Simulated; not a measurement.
# Ba2Os4, PBE with spin-orbit coupling: a self-consistent calculation at fixed positions

Program: an electronic-structure code (development build), plane waves with its own PAW datasets. The cell is a known structure type with other elements put in, at an estimated volume. It was generated, and needn't be a real material.

## Input

Lengths are in Å, energies in eV and positions fractional. Keys for the starting density, mixing and convergence are left out.

```yaml
crystal:
  lattice:
    - [0.0, 3.933793, 3.933793]
    - [3.933793, 0.0, 3.933793]
    - [3.933793, 3.933793, 0.0]
  atoms:
    - { symbol: Ba, position: [0.0, 0.0, 0.0] }
    - { symbol: Ba, position: [0.25, 0.25, 0.25] }
    - { symbol: Os, position: [0.625, 0.625, 0.625] }
    - { symbol: Os, position: [0.125, 0.625, 0.625] }
    - { symbol: Os, position: [0.625, 0.625, 0.125] }
    - { symbol: Os, position: [0.625, 0.125, 0.625] }
kpoints:
  mp_grid: { grid: [4, 4, 4], shift: [0.0, 0.0, 0.0] }
magnetization:
  noncollinear: true
  spin_orbit: true
scf:
  occupations: { method: fermi_dirac }
hamiltonian:
  pseudopotentials: { kind: paw_fr }
  xc: pbe
basis:
  ecutwfc: 420
```

## Result

- Free energy: -57559.7753 eV per cell, -9593.2959 eV per atom (its zero depends on the PAW datasets)
- Energy extrapolated to zero smearing: -57559.6011 eV per cell
- Valence electrons: 84
- k-points at the start of the run: 8
- Spin: spinor wavefunctions, with every site's spin moment under 0.01 μB

Electrons near each atom are the smooth valence density's integral over a sphere (radii in Å: Ba 1.40, Os 1.40). The spheres may overlap, only waves up to 11 Å⁻¹ are summed, and the values aren't ionic charges.

| Atom | Electrons |
|---|---|
| Ba 1 | 7.60 |
| Ba 2 | 7.60 |
| Os 3 | 14.76 |
| Os 4 | 14.76 |
| Os 5 | 14.76 |
| Os 6 | 14.76 |

Long-wave Fourier components of the smooth valence density, as its integral over the cell times exp(-iG·r), in electrons:

| h k l | d, Å | Re | Im |
|---|---|---|---|
| 0 1 0 | 4.542 | -11.3 | 11.3 |
| 1 0 0 | 4.542 | -11.3 | 11.3 |
| 0 0 1 | 4.542 | -11.3 | 11.3 |
| 1 1 1 | 4.542 | -11.3 | -11.3 |
| 1 -1 0 | 2.782 | 5.71 | 0.00 |
| 1 2 1 | 2.782 | 5.71 | 0.00 |
| 2 1 1 | 2.782 | 5.71 | 0.00 |
| 0 1 -1 | 2.782 | 5.71 | 0.00 |
| 1 0 -1 | 2.782 | 5.71 | 0.00 |
| 1 1 2 | 2.782 | 5.71 | 0.00 |
| 0 2 1 | 2.372 | 11.5 | 11.5 |
| 2 0 1 | 2.372 | 11.5 | 11.5 |
| 1 1 -1 | 2.372 | 11.5 | -11.5 |
| 1 2 0 | 2.372 | 11.5 | 11.5 |

This state isn't known to be the ground state.
